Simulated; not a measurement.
# Sn4Lu4Cu4, PBE: a self-consistent calculation at fixed positions

Program: an electronic-structure code (development build), plane waves with its own PAW datasets. The cell is disordered. It was generated, and needn't be a real material.

## Input

Lengths are in Å, energies in eV and positions fractional. Keys for the starting density, mixing and convergence are left out.

```yaml
crystal:
  lattice:
    - [8.06594, 0.141956, 0.095257]
    - [1.271198, 5.873255, -0.344793]
    - [0.553992, 0.295848, 6.011418]
  atoms:
    - { symbol: Sn, position: [0.124677, 0.829883, 0.967216] }
    - { symbol: Sn, position: [0.137251, 0.988218, 0.520123] }
    - { symbol: Sn, position: [0.14945, 0.572789, 0.340658] }
    - { symbol: Sn, position: [0.429977, 0.691096, 0.13248] }
    - { symbol: Lu, position: [0.505836, 0.861936, 0.613056] }
    - { symbol: Lu, position: [0.072132, 0.338999, 0.943891] }
    - { symbol: Lu, position: [0.691169, 0.292054, 0.389043] }
    - { symbol: Lu, position: [0.778191, 0.776929, 0.159859] }
    - { symbol: Cu, position: [0.842094, 0.074959, 0.783892] }
    - { symbol: Cu, position: [0.534828, 0.263159, 0.973048] }
    - { symbol: Cu, position: [0.874066, 0.657163, 0.637725] }
    - { symbol: Cu, position: [0.357222, 0.455249, 0.656129] }
kpoints:
  mp_grid: { grid: [3, 3, 3], shift: [0.5, 0.5, 0.5] }
magnetization:
  spin_polarized: false
scf:
  occupations: { method: fermi_dirac }
  lower_state_search: "off"
hamiltonian:
  pseudopotentials: { kind: paw }
  xc: pbe
basis:
  ecutwfc: 420
```

## Result

- Free energy: -109525.1068 eV per cell, -9127.0922 eV per atom (its zero depends on the PAW datasets)
- Energy extrapolated to zero smearing: -109524.9707 eV per cell
- Valence electrons: 232
- k-points at the start of the run: 14
- Spin: not polarised

Electrons near each atom are the smooth valence density's integral over a sphere (radii in Å: Sn 1.40, Lu 1.40, Cu 1.40). The spheres may overlap, only waves up to 11 Å⁻¹ are summed, and the values aren't ionic charges.

| Atom | Electrons |
|---|---|
| Sn 1 | 12.52 |
| Sn 2 | 12.35 |
| Sn 3 | 12.53 |
| Sn 4 | 12.42 |
| Lu 5 | 22.75 |
| Lu 6 | 22.84 |
| Lu 7 | 22.72 |
| Lu 8 | 22.89 |
| Cu 9 | 18.49 |
| Cu 10 | 18.30 |
| Cu 11 | 18.39 |
| Cu 12 | 18.42 |

Long-wave Fourier components of the smooth valence density, as the integral over the cell of the density times exp(-iG·r), in electrons:

| h k l | d, Å | Re | Im |
|---|---|---|---|
| 1 0 0 | 7.813 | 0.26 | 18.9 |
| 0 0 1 | 6.011 | 0.25 | 22.5 |
| 0 1 0 | 5.861 | -9.25 | 10.4 |
| 1 1 0 | 5.304 | 3.35 | 25.2 |
| 1 0 1 | 5.025 | 27.7 | 0.98 |
| 1 0 -1 | 4.540 | 3.84 | -9.98 |
| 1 -1 0 | 4.247 | -0.90 | 14.0 |
| 0 1 -1 | 4.226 | -13.1 | -26.3 |
| 0 1 1 | 4.167 | 12.1 | -1.94 |
| 1 1 1 | 4.097 | -9.42 | 5.03 |
| 2 0 0 | 3.906 | 4.96 | -4.97 |
| 1 1 -1 | 3.867 | -5.72 | 14.2 |
| 2 1 0 | 3.658 | -31.0 | -12.8 |
| 1 -1 1 | 3.583 | -4.84 | 17.8 |

This state isn't known to be the ground state.
